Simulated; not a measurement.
# Mn2Se2, a composed functional: a self-consistent calculation at fixed positions

Program: an electronic-structure code (development build), plane waves with its own PAW datasets. The cell is a known structure type with other elements put in, at an estimated volume. It was generated, and needn't be a real material.

## Input

Lengths are in Å, energies in eV and positions fractional. Keys for the starting density, mixing and convergence are left out.

```yaml
crystal:
  lattice:
    - [1.957801, 3.391009, 0.0]
    - [-1.957801, 3.391009, 0.0]
    - [0.0, 0.0, 6.42434]
  atoms:
    - { symbol: Mn, position: [0.33333, 0.33334, 0.0], spin: 4.5 }
    - { symbol: Mn, position: [0.66666, 0.66667, 0.5], spin: -4.5 }
    - { symbol: Se, position: [0.33333, 0.33334, 0.385] }
    - { symbol: Se, position: [0.66666, 0.66667, 0.885] }
kpoints:
  mp_grid: { grid: [5, 5, 3], shift: [0, 0, 0] }
magnetization:
  spin_polarized: true
scf:
  occupations: { method: fermi_dirac, width: 0.016 }
hamiltonian:
  pseudopotentials: { kind: paw }
  xc:
    exchange: pbe
    correlation: pbe
    exx: { coeff: 0.446, omega: 0.327 }
basis:
  ecutwfc: 420
```

## Result

- Free energy: -18743.5923 eV per cell, -4685.8981 eV per atom (its zero depends on the PAW datasets)
- Energy extrapolated to zero smearing: -18743.5923 eV per cell
- Valence electrons: 62
- k-points at the start of the run: 12
- Spin: collinear
- Total spin moment of the cell: about 0.0 μB

Electrons near each atom are the smooth valence density's integral over a sphere (radii in Å: Mn 1.40, Se 1.40). The spheres may overlap, only waves up to 11 Å⁻¹ are summed, and the values aren't ionic charges. The spin moments are the program's own, from other spheres that don't overlap.

| Atom | Electrons | Spin moment, μB |
|---|---|---|
| Mn 1 | 14.30 | 4.31 |
| Mn 2 | 14.30 | -4.31 |
| Se 3 | 15.46 | -0.02 |
| Se 4 | 15.46 | 0.02 |

Long-wave Fourier components of the smooth valence density, as its integral over the cell times exp(-iG·r), in electrons:

| h k l | d, Å | Re | Im |
|---|---|---|---|
| 0 1 0 | 3.391 | -22.8 | 0.00 |
| 1 1 0 | 3.391 | -22.8 | 0.00 |
| 1 0 0 | 3.391 | -22.8 | 0.00 |
| 0 0 2 | 3.212 | 24.3 | 22.8 |
| 0 1 1 | 2.999 | -12.6 | -3.63 |
| 0 1 -1 | 2.999 | 12.6 | -3.63 |
| 1 1 1 | 2.999 | 12.6 | 3.63 |
| 1 1 -1 | 2.999 | -12.6 | 3.63 |
| 1 0 1 | 2.999 | -12.6 | -3.63 |
| 1 0 -1 | 2.999 | 12.6 | -3.63 |
| 0 1 2 | 2.332 | -9.86 | -8.91 |
| 0 1 -2 | 2.332 | -9.86 | 8.91 |
| 1 0 2 | 2.332 | -9.86 | -8.91 |
| 1 0 -2 | 2.332 | -9.86 | 8.91 |

This state isn't known to be the ground state.
